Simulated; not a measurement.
# Au4Ba2P8, r2SCAN: a self-consistent calculation at fixed positions

Program: an electronic-structure code (development build), plane waves with its own PAW datasets. The cell is strained, with displaced atoms. It was generated, and needn't be a real material.

## Input

Lengths are in Å, energies in eV and positions fractional. Keys for the starting density, mixing and convergence are left out.

```yaml
crystal:
  lattice:
    - [-3.344379, 4.244867, -0.1235]
    - [3.53314, -0.165507, 10.676603]
    - [3.271311, 4.191164, 0.010932]
  atoms:
    - { symbol: Au, position: [0.263165, 0.570475, 0.962958] }
    - { symbol: Au, position: [0.002812, 0.928027, 0.278393] }
    - { symbol: Au, position: [0.713903, 0.432105, 0.033048] }
    - { symbol: Au, position: [0.053615, 0.075176, 0.715579] }
    - { symbol: Ba, position: [0.143135, 0.239851, 0.132035] }
    - { symbol: Ba, position: [0.855954, 0.733619, 0.891023] }
    - { symbol: P, position: [0.110147, 0.603126, 0.377825] }
    - { symbol: P, position: [0.464907, 0.602072, 0.503052] }
    - { symbol: P, position: [0.514517, 0.917396, 0.479362] }
    - { symbol: P, position: [0.413196, 0.889368, 0.076991] }
    - { symbol: P, position: [0.901721, 0.418263, 0.59016] }
    - { symbol: P, position: [0.524529, 0.395127, 0.485871] }
    - { symbol: P, position: [0.484026, 0.099871, 0.51907] }
    - { symbol: P, position: [0.614001, 0.084235, 0.916203] }
kpoints:
  mp_grid: { grid: [4, 2, 4], shift: [0.0, 0.5, 0.5] }
magnetization:
  spin_polarized: false
scf:
  occupations: { method: fermi_dirac, width: 0.0113 }
  lower_state_search: "off"
hamiltonian:
  pseudopotentials: { kind: paw }
  xc: r2scan
basis:
  ecutwfc: 500
```

## Result

- Free energy: -70662.4890 eV per cell, -5047.3206 eV per atom (its zero depends on the PAW datasets)
- Energy extrapolated to zero smearing: -70662.4890 eV per cell
- Valence electrons: 136
- k-points at the start of the run: 16
- Spin: not polarised

Electrons near each atom are the smooth valence density's integral over a sphere (radii in Å: Au 1.40, Ba 1.40, P 1.39). The spheres may overlap, only waves up to 11 Å⁻¹ are summed, and the values aren't ionic charges.

| Atom | Electrons |
|---|---|
| Au 1 | 18.12 |
| Au 2 | 17.94 |
| Au 3 | 18.10 |
| Au 4 | 18.12 |
| Ba 5 | 7.36 |
| Ba 6 | 7.37 |
| P 7 | 5.09 |
| P 8 | 4.74 |
| P 9 | 4.64 |
| P 10 | 4.77 |
| P 11 | 4.95 |
| P 12 | 4.75 |
| P 13 | 4.95 |
| P 14 | 4.79 |

Long-wave Fourier components of the smooth valence density, as its integral over the cell times exp(-iG·r), in electrons:

| h k l | d, Å | Re | Im |
|---|---|---|---|
| 0 1 0 | 10.600 | -0.56 | 0.57 |
| 0 2 0 | 5.300 | 37.0 | -3.24 |
| 1 -1 0 | 5.149 | 16.5 | -5.83 |
| 0 1 1 | 5.035 | -17.8 | 1.29 |
| 1 0 0 | 5.033 | 20.0 | -5.79 |
| 0 0 1 | 4.997 | 20.7 | -1.11 |
| 1 -2 0 | 4.313 | 31.4 | 1.06 |
| 1 0 1 | 4.216 | -0.12 | 0.86 |
| 0 2 1 | 4.202 | 31.5 | 0.26 |
| 0 1 -1 | 4.137 | -29.9 | 2.19 |
| 1 1 0 | 4.116 | 27.2 | -3.41 |
| 1 -1 1 | 3.953 | -16.6 | 0.53 |
| 1 1 1 | 3.884 | 12.2 | -1.98 |
| 0 3 0 | 3.533 | -1.03 | -0.19 |

This state isn't known to be the ground state.
